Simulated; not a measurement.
# Lu2Hf2As4, r2SCAN: a self-consistent calculation at fixed positions

Program: an electronic-structure code (development build), plane waves with its own PAW datasets. The cell is a known structure type with other elements put in, then strained and with its atoms displaced. It was generated, and needn't be a real material.

## Input

Lengths are in Å, energies in eV and positions fractional. Keys for the starting density, mixing and convergence are left out.

```yaml
crystal:
  lattice:
    - [4.034057, 0.113125, -0.066444]
    - [0.113125, 4.080953, -0.024835]
    - [-0.168412, -0.062948, 9.867518]
  atoms:
    - { symbol: Lu, position: [0.264532, 0.247895, 0.224505] }
    - { symbol: Lu, position: [0.722432, 0.707213, 0.759583] }
    - { symbol: Hf, position: [0.70352, 0.23232, 0.493791] }
    - { symbol: Hf, position: [0.260862, 0.77599, 0.48566] }
    - { symbol: As, position: [0.759817, 0.307711, 0.992007] }
    - { symbol: As, position: [0.265851, 0.738054, 0.002532] }
    - { symbol: As, position: [0.709549, 0.794285, 0.322558] }
    - { symbol: As, position: [0.266008, 0.237485, 0.663877] }
kpoints:
  mp_grid: { grid: [5, 5, 2], shift: [0.0, 0.0, 0.0] }
magnetization:
  spin_polarized: false
scf:
  occupations: { method: fermi_dirac }
  lower_state_search: "off"
hamiltonian:
  pseudopotentials: { kind: paw }
  xc: r2scan
basis:
  ecutwfc: 500
```

## Result

- Free energy: -80417.1505 eV per cell, -10052.1438 eV per atom (its zero depends on the PAW datasets)
- Energy extrapolated to zero smearing: -80417.0976 eV per cell
- Valence electrons: 162
- k-points at the start of the run: 26
- Spin: not polarised

Electrons near each atom are the smooth valence density's integral over a sphere (radii in Å: Lu 1.40, Hf 1.40, As 1.40). The spheres may overlap, only waves up to 11 Å⁻¹ are summed, and the values aren't ionic charges.

| Atom | Electrons |
|---|---|
| Lu 1 | 22.90 |
| Lu 2 | 22.84 |
| Hf 3 | 24.54 |
| Hf 4 | 24.51 |
| As 5 | 14.03 |
| As 6 | 14.01 |
| As 7 | 14.63 |
| As 8 | 14.52 |

Long-wave Fourier components of the smooth valence density, as its integral over the cell times exp(-iG·r), in electrons:

| h k l | d, Å | Re | Im |
|---|---|---|---|
| 0 0 1 | 9.863 | -29.4 | -3.05 |
| 0 0 2 | 4.931 | 14.2 | 1.25 |
| 0 1 0 | 4.076 | -0.23 | -0.58 |
| 1 0 0 | 4.028 | -17.2 | -1.34 |
| 0 1 -1 | 3.782 | 3.56 | 8.06 |
| 1 0 -1 | 3.773 | 28.0 | -0.61 |
| 0 1 1 | 3.752 | -28.5 | -8.02 |
| 1 0 1 | 3.686 | -11.7 | 0.25 |
| 0 0 3 | 3.288 | -5.67 | -5.06 |
| 1 0 -2 | 3.171 | 24.1 | -0.82 |
| 0 1 -2 | 3.159 | 27.9 | -2.32 |
| 0 1 2 | 3.125 | -22.1 | 0.21 |
| 1 0 2 | 3.070 | -23.9 | -3.84 |
| 1 1 0 | 2.948 | -0.85 | -7.05 |

This state isn't known to be the ground state.
